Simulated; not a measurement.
# B2Tm, a composed functional: a self-consistent calculation at fixed positions

Program: an electronic-structure code (development build), plane waves with its own PAW datasets. The cell is a known structure type with other elements put in, at an estimated volume. It was generated, and needn't be a real material.

## Input

Lengths are in Å, energies in eV and positions fractional. Keys for the starting density, mixing and convergence are left out.

```yaml
crystal:
  lattice:
    - [3.250956, 0.0, 0.0]
    - [-1.625478, 2.815411, 0.0]
    - [0.0, 0.0, 3.835305]
  atoms:
    - { symbol: B, position: [0.3333, 0.6667, 0.5] }
    - { symbol: B, position: [0.6666, 0.3333, 0.5] }
    - { symbol: Tm, position: [0.0, 0.0, 0.0] }
kpoints:
  mp_grid: { grid: [6, 6, 5], shift: [0.0, 0.0, 0.0] }
magnetization:
  spin_polarized: false
scf:
  occupations: { method: fermi_dirac }
  lower_state_search: "off"
hamiltonian:
  pseudopotentials: { kind: paw }
  xc: { exchange: { rpw86: 0.71, slater: 0.29 }, correlation: lyp }
basis:
  ecutwfc: 420
```

## Result

- Free energy: -13170.3601 eV per cell, -4390.1200 eV per atom (its zero depends on the PAW datasets)
- Energy extrapolated to zero smearing: -13170.1905 eV per cell
- Valence electrons: 29
- k-points at the start of the run: 39
- Spin: not polarised

Electrons near each atom are the smooth valence density's integral over a sphere (radii in Å: B 1.15, Tm 1.40). The spheres may overlap, only waves up to 11 Å⁻¹ are summed, and the values aren't ionic charges.

| Atom | Electrons |
|---|---|
| B 1 | 2.98 |
| B 2 | 2.98 |
| Tm 3 | 21.13 |

Long-wave Fourier components of the smooth valence density, as its integral over the cell times exp(-iG·r), in electrons:

| h k l | d, Å | Re | Im |
|---|---|---|---|
| 0 0 1 | 3.835 | 14.0 | 0.00 |
| 0 1 0 | 2.815 | 13.8 | 0.00 |
| 1 0 0 | 2.815 | 13.8 | 0.00 |
| 1 -1 0 | 2.815 | 13.8 | 0.00 |
| 0 1 1 | 2.270 | 13.8 | 0.00 |
| 0 1 -1 | 2.270 | 13.8 | 0.00 |
| 1 0 1 | 2.270 | 13.8 | 0.00 |
| 1 0 -1 | 2.270 | 13.8 | 0.00 |
| 1 -1 1 | 2.270 | 13.8 | 0.00 |
| 1 -1 -1 | 2.270 | 13.8 | 0.00 |
| 0 0 2 | 1.918 | 11.8 | 0.00 |
| 1 1 0 | 1.625 | 9.27 | 0.00 |
| 1 -2 0 | 1.625 | 9.27 | 0.00 |
| 2 -1 0 | 1.625 | 9.27 | 0.00 |

This state isn't known to be the ground state.
